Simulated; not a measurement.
# Ru6Tm2, r2SCAN: a self-consistent calculation at fixed positions

Program: an electronic-structure code (development build), plane waves with its own PAW datasets. The cell is a known structure type with other elements put in, at an estimated volume. It was generated, and needn't be a real material.

## Input

Lengths are in Å, energies in eV and positions fractional. Keys for the starting density, mixing and convergence are left out.

```yaml
crystal:
  lattice:
    - [0.0, 0.0, 6.12610991]
    - [5.03557257, -3.53961643, 3.06305445]
    - [5.03557257, 3.53961643, -3.06305445]
  atoms:
    - { symbol: Ru, position: [0.0, 0.5, 0.5] }
    - { symbol: Ru, position: [0.5, 0.0, 0.5] }
    - { symbol: Ru, position: [0.0, 0.0, 0.5] }
    - { symbol: Ru, position: [0.5, 0.5, 0.0] }
    - { symbol: Ru, position: [0.0, 0.5, 0.0] }
    - { symbol: Tm, position: [0.5, 0.0, 0.0] }
    - { symbol: Tm, position: [0.0, 0.0, 0.0] }
    - { symbol: Ru, position: [0.5, 0.5, 0.5] }
kpoints:
  mp_grid: { grid: [4, 3, 3], shift: [0.0, 0.5, 0.5] }
magnetization:
  spin_polarized: true
scf:
  occupations: { method: fermi_dirac }
hamiltonian:
  pseudopotentials: { kind: paw }
  xc: r2scan
basis:
  ecutwfc: 500
```

## Result

- Free energy: -61176.0684 eV per cell, -7647.0086 eV per atom (its zero depends on the PAW datasets)
- Energy extrapolated to zero smearing: -61175.8839 eV per cell
- Valence electrons: 142
- k-points at the start of the run: 19 (the crystal's symmetry wasn't imposed)
- Spin: collinear
- Total spin moment of the cell: about 16.3 μB

Electrons near each atom are the smooth valence density's integral over a sphere (radii in Å: Ru 1.40, Tm 1.40). The spheres may overlap, only waves up to 11 Å⁻¹ are summed, and the values aren't ionic charges. The spin moments are the program's own, from other spheres that don't overlap.

| Atom | Electrons | Spin moment, μB |
|---|---|---|
| Ru 1 | 14.41 | 2.58 |
| Ru 2 | 14.48 | 2.28 |
| Ru 3 | 14.48 | 2.28 |
| Ru 4 | 14.48 | 2.28 |
| Ru 5 | 14.48 | 2.28 |
| Tm 6 | 20.68 | 1.38 |
| Tm 7 | 20.68 | 1.38 |
| Ru 8 | 14.41 | 2.58 |

Long-wave Fourier components of the smooth valence density, as its integral over the cell times exp(-iG·r), in electrons:

| h k l | d, Å | Re | Im |
|---|---|---|---|
| 0 0 1 | 5.792 | 12.7 | 0.00 |
| 0 1 0 | 5.792 | 12.7 | 0.00 |
| 0 1 1 | 5.036 | 12.4 | 0.00 |
| 0 1 -1 | 3.540 | 12.2 | 0.00 |
| 2 1 -1 | 3.063 | 12.1 | 0.00 |
| 0 1 2 | 3.033 | 12.1 | 0.00 |
| 0 2 1 | 3.033 | 12.1 | 0.00 |
| 0 0 2 | 2.896 | 86.2 | 0.00 |
| 0 2 0 | 2.896 | 86.2 | 0.00 |
| 2 0 -1 | 2.708 | 12.2 | 0.00 |
| 2 1 0 | 2.708 | 12.2 | 0.00 |
| 2 1 -2 | 2.708 | 12.2 | 0.00 |
| 2 2 -1 | 2.708 | 12.2 | 0.00 |
| 2 0 -2 | 2.617 | 78.7 | 0.00 |

This state isn't known to be the ground state. An open f shell has many self-consistent states, and a run often ends in a higher one.
